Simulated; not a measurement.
# HgC4H12, r2SCAN: a self-consistent calculation at fixed positions

Program: an electronic-structure code (development build), plane waves with its own PAW datasets. The system is an isolated atom, molecule or cluster in a periodic box.

## Input

Lengths are in Å, energies in eV and positions fractional. Keys for the starting density, mixing and convergence are left out.

```yaml
crystal:
  lattice:
    - [16.257057, 0.0, 0.0]
    - [0.0, 16.257057, 0.0]
    - [0.0, 0.0, 16.257057]
  atoms:
    - { symbol: Hg, position: [0.5, 0.5, 0.5] }
    - { symbol: C, position: [0.567993331, 0.567993331, 0.567993331] }
    - { symbol: H, position: [0.554928865, 0.554928865, 0.632445233] }
    - { symbol: H, position: [0.632445233, 0.554928865, 0.554928865] }
    - { symbol: H, position: [0.554928865, 0.632445233, 0.554928865] }
    - { symbol: C, position: [0.567993331, 0.432006669, 0.432006669] }
    - { symbol: H, position: [0.606606443, 0.393393557, 0.470909925] }
    - { symbol: H, position: [0.529090075, 0.393393557, 0.393393557] }
    - { symbol: H, position: [0.606606443, 0.470909925, 0.393393557] }
    - { symbol: C, position: [0.432006669, 0.567993331, 0.432006669] }
    - { symbol: H, position: [0.393393557, 0.606606443, 0.470909925] }
    - { symbol: H, position: [0.470909925, 0.606606443, 0.393393557] }
    - { symbol: H, position: [0.393393557, 0.529090075, 0.393393557] }
    - { symbol: C, position: [0.432006669, 0.432006669, 0.567993331] }
    - { symbol: H, position: [0.445071135, 0.445071135, 0.632445233] }
    - { symbol: H, position: [0.367554767, 0.445071135, 0.554928865] }
    - { symbol: H, position: [0.445071135, 0.367554767, 0.554928865] }
kpoints:
  mp_grid: { grid: [1, 1, 1], shift: [0.0, 0.0, 0.0] }
magnetization:
  spin_polarized: false
scf:
  occupations: { method: fermi_dirac }
  lower_state_search: "off"
hamiltonian:
  pseudopotentials: { kind: paw }
  xc: r2scan
total_charge: 1
basis:
  ecutwfc: 500
```

## Result

- Free energy: -15012.8374 eV per cell, -883.1081 eV per atom (its zero depends on the PAW datasets)
- Energy extrapolated to zero smearing: -15012.6295 eV per cell
- Valence electrons: 47
- k-points at the start of the run: 1
- Spin: not polarised

Electrons near each atom are the smooth valence density's integral over a sphere (radii in Å: Hg 1.40, C 1.06, H 0.66). The spheres may overlap, only waves up to 11 Å⁻¹ are summed, and the values aren't ionic charges.

| Atom | Electrons |
|---|---|
| Hg 1 | 19.68 |
| C 2 | 4.56 |
| H 3 | 0.86 |
| H 4 | 0.86 |
| H 5 | 0.86 |
| C 6 | 4.56 |
| H 7 | 0.86 |
| H 8 | 0.86 |
| H 9 | 0.86 |
| C 10 | 4.56 |
| H 11 | 0.86 |
| H 12 | 0.86 |
| H 13 | 0.86 |
| C 14 | 4.56 |
| H 15 | 0.86 |
| H 16 | 0.86 |
| H 17 | 0.86 |

Long-wave Fourier components of the smooth valence density, as its integral over the cell times exp(-iG·r), in electrons:

| h k l | d, Å | Re | Im |
|---|---|---|---|
| 0 0 1 | 16.257 | -43.2 | -0.01 |
| 0 1 0 | 16.257 | -43.2 | 0.00 |
| 1 0 0 | 16.257 | -43.2 | 0.00 |
| 0 1 1 | 11.495 | 39.8 | 0.00 |
| 0 1 -1 | 11.495 | 39.8 | 0.00 |
| 1 0 1 | 11.495 | 39.8 | 0.00 |
| 1 0 -1 | 11.495 | 39.8 | 0.00 |
| 1 1 0 | 11.495 | 39.8 | 0.00 |
| 1 -1 0 | 11.495 | 39.8 | 0.00 |
| 1 1 1 | 9.386 | -36.7 | -1.91 |
| 1 1 -1 | 9.386 | -36.7 | 1.91 |
| 1 -1 1 | 9.386 | -36.7 | 1.95 |
| 1 -1 -1 | 9.386 | -36.7 | -1.95 |
| 0 0 2 | 8.129 | 33.3 | 0.06 |

This state isn't known to be the ground state.
